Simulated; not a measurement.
# La2Ni2Ga4, PBE: a self-consistent calculation at fixed positions

Program: an electronic-structure code (development build), plane waves with its own PAW datasets. The cell is a known structure type with other elements put in, then strained and with its atoms displaced. It was generated, and needn't be a real material.

## Input

Lengths are in Å, energies in eV and positions fractional. Keys for the starting density, mixing and convergence are left out.

```yaml
crystal:
  lattice:
    - [4.325667, -0.086416, 0.048517]
    - [2.273189, -5.328425, -0.028018]
    - [-0.083207, -0.070205, -6.874439]
  atoms:
    - { symbol: La, position: [0.457244, 0.117341, 0.250442] }
    - { symbol: La, position: [0.566938, 0.865346, 0.749397] }
    - { symbol: Ni, position: [0.277347, 0.436594, 0.749914] }
    - { symbol: Ni, position: [0.725914, 0.544818, 0.245852] }
    - { symbol: Ga, position: [0.176577, 0.681623, 0.430866] }
    - { symbol: Ga, position: [0.839452, 0.331245, 0.937739] }
    - { symbol: Ga, position: [0.86277, 0.32447, 0.565251] }
    - { symbol: Ga, position: [0.131386, 0.678654, 0.066052] }
kpoints:
  mp_grid: { grid: [5, 4, 3], shift: [0.0, 0.5, 0.5] }
magnetization:
  spin_polarized: false
scf:
  occupations: { method: fermi_dirac }
  lower_state_search: "off"
hamiltonian:
  pseudopotentials: { kind: paw }
  xc: pbe
basis:
  ecutwfc: 420
```

## Result

- Free energy: -39316.1835 eV per cell, -4914.5229 eV per atom (its zero depends on the PAW datasets)
- Energy extrapolated to zero smearing: -39316.1018 eV per cell
- Valence electrons: 110
- k-points at the start of the run: 30
- Spin: not polarised

Electrons near each atom are the smooth valence density's integral over a sphere (radii in Å: La 1.40, Ni 1.38, Ga 1.40). The spheres may overlap, only waves up to 11 Å⁻¹ are summed, and the values aren't ionic charges.

| Atom | Electrons |
|---|---|
| La 1 | 8.27 |
| La 2 | 8.28 |
| Ni 3 | 17.74 |
| Ni 4 | 17.77 |
| Ga 5 | 12.15 |
| Ga 6 | 12.20 |
| Ga 7 | 12.16 |
| Ga 8 | 12.18 |

Long-wave Fourier components of the smooth valence density, as its integral over the cell times exp(-iG·r), in electrons:

| h k l | d, Å | Re | Im |
|---|---|---|---|
| 0 0 1 | 6.872 | 0.56 | -0.53 |
| 0 1 0 | 5.281 | -40.4 | -0.70 |
| 0 1 1 | 4.230 | 15.5 | 0.18 |
| 0 1 -1 | 4.146 | -17.6 | 0.30 |
| 1 1 0 | 4.059 | 3.18 | -1.01 |
| 1 0 0 | 3.943 | 8.09 | 0.64 |
| 1 1 -1 | 3.517 | 9.11 | 3.67 |
| 1 1 1 | 3.473 | -12.0 | -0.85 |
| 1 0 -1 | 3.465 | -11.6 | 2.64 |
| 0 0 2 | 3.436 | -12.4 | -0.79 |
| 1 0 1 | 3.377 | 13.7 | 2.56 |
| 0 1 2 | 2.908 | 8.77 | 1.48 |
| 0 1 -2 | 2.853 | 9.56 | 0.35 |
| 1 2 0 | 2.787 | -23.8 | 3.61 |

This state isn't known to be the ground state.
